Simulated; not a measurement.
# MnFe2Si, PBE: a self-consistent calculation at fixed positions

Program: an electronic-structure code (development build), plane waves with its own PAW datasets. The cell matches entry 1539791 of the Crystallography Open Database, at 0.973 times its volume per atom.

## Input

Lengths are in Å, energies in eV and positions fractional. Keys for the starting density, mixing and convergence are left out.

```yaml
crystal:
  lattice:
    - [0.0, 2.769358, 2.769358]
    - [2.769358, 0.0, 2.769358]
    - [2.769358, 2.769358, 0.0]
  atoms:
    - { symbol: Mn, position: [0.0, 0.0, 0.0] }
    - { symbol: Fe, position: [0.25, 0.25, 0.25] }
    - { symbol: Fe, position: [0.75, 0.75, 0.75] }
    - { symbol: Si, position: [0.5, 0.5, 0.5] }
kpoints:
  mp_grid: { grid: [6, 6, 6], shift: [0.0, 0.0, 0.0] }
magnetization:
  spin_polarized: false
scf:
  occupations: { method: fermi_dirac }
  lower_state_search: "off"
hamiltonian:
  pseudopotentials: { kind: paw }
  xc: pbe
basis:
  ecutwfc: 420
```

## Result

- Free energy: -13496.2277 eV per cell, -3374.0569 eV per atom (its zero depends on the PAW datasets)
- Energy extrapolated to zero smearing: -13496.0618 eV per cell
- Valence electrons: 51
- k-points at the start of the run: 16
- Spin: not polarised

Electrons near each atom are the smooth valence density's integral over a sphere (radii in Å: Mn 1.40, Fe 1.40, Si 1.40). The spheres may overlap, only waves up to 11 Å⁻¹ are summed, and the values aren't ionic charges.

| Atom | Electrons |
|---|---|
| Mn 1 | 15.21 |
| Fe 2 | 16.43 |
| Fe 3 | 16.43 |
| Si 4 | 4.06 |

Long-wave Fourier components of the smooth valence density, as its integral over the cell times exp(-iG·r), in electrons:

| h k l | d, Å | Re | Im |
|---|---|---|---|
| 0 0 1 | 3.198 | 9.54 | 0.00 |
| 0 1 0 | 3.198 | 9.54 | 0.00 |
| 1 0 0 | 3.198 | 9.54 | 0.00 |
| 1 1 1 | 3.198 | 9.54 | 0.00 |
| 0 1 1 | 2.769 | -11.1 | 0.00 |
| 1 0 1 | 2.769 | -11.1 | 0.00 |
| 1 1 0 | 2.769 | -11.1 | 0.00 |
| 0 1 -1 | 1.958 | 23.6 | 0.00 |
| 1 0 -1 | 1.958 | 23.6 | 0.00 |
| 1 1 2 | 1.958 | 23.6 | 0.00 |
| 1 2 1 | 1.958 | 23.6 | 0.00 |
| 1 -1 0 | 1.958 | 23.6 | 0.00 |
| 2 1 1 | 1.958 | 23.6 | 0.00 |
| 0 1 2 | 1.670 | 6.20 | 0.00 |

This state isn't known to be the ground state.
